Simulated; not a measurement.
# S, PBE: a self-consistent calculation at fixed positions

Program: an electronic-structure code (development build), plane waves with its own PAW datasets. The system is an isolated atom, molecule or cluster in a periodic box.

## Input

Lengths are in Å, energies in eV and positions fractional. Keys for the starting density, mixing and convergence are left out.

```yaml
crystal:
  lattice:
    - [9.101765, 0.0, 0.0]
    - [0.0, 11.830841, 0.0]
    - [0.0, 0.0, 11.742817]
  atoms:
    - { symbol: S, position: [0.151058, 0.889525, 0.50696] }
kpoints:
  mp_grid: { grid: [1, 1, 1], shift: [0.0, 0.0, 0.0] }
magnetization:
  spin_polarized: false
scf:
  occupations: { method: gaussian, width: 0.1549 }
  lower_state_search: "off"
hamiltonian:
  pseudopotentials: { kind: paw }
  xc: pbe
basis:
  ecutwfc: 420
```

## Result

- Free energy: -898.2077 eV per cell, -898.2077 eV per atom (its zero depends on the PAW datasets)
- Energy extrapolated to zero smearing: -898.0882 eV per cell
- Valence electrons: 6
- k-points at the start of the run: 1
- Spin: not polarised

Electrons near each atom are the smooth valence density's integral over a sphere (radii in Å: S 1.32). The spheres may overlap, only waves up to 11 Å⁻¹ are summed, and the values aren't ionic charges.

| Atom | Electrons |
|---|---|
| S 1 | 4.69 |

Long-wave Fourier components of the smooth valence density, as its integral over the cell times exp(-iG·r), in electrons:

| h k l | d, Å | Re | Im |
|---|---|---|---|
| 0 1 0 | 11.831 | 4.34 | 3.62 |
| 0 0 1 | 11.743 | -5.64 | 0.25 |
| 1 0 0 | 9.102 | 3.16 | -4.41 |
| 0 1 1 | 8.334 | -4.24 | -3.22 |
| 0 1 -1 | 8.334 | -3.94 | -3.58 |
| 1 1 0 | 7.214 | 4.95 | -1.29 |
| 1 -1 0 | 7.214 | -0.37 | -5.10 |
| 1 0 1 | 7.194 | -2.79 | 4.28 |
| 1 0 -1 | 7.194 | -3.16 | 4.02 |
| 1 1 1 | 6.147 | -4.61 | 1.42 |
| 1 1 -1 | 6.147 | -4.71 | 1.01 |
| 1 -1 1 | 6.147 | 0.56 | 4.79 |
| 1 -1 -1 | 6.147 | 0.14 | 4.82 |
| 0 2 0 | 5.915 | 0.86 | 4.66 |

This state isn't known to be the ground state.
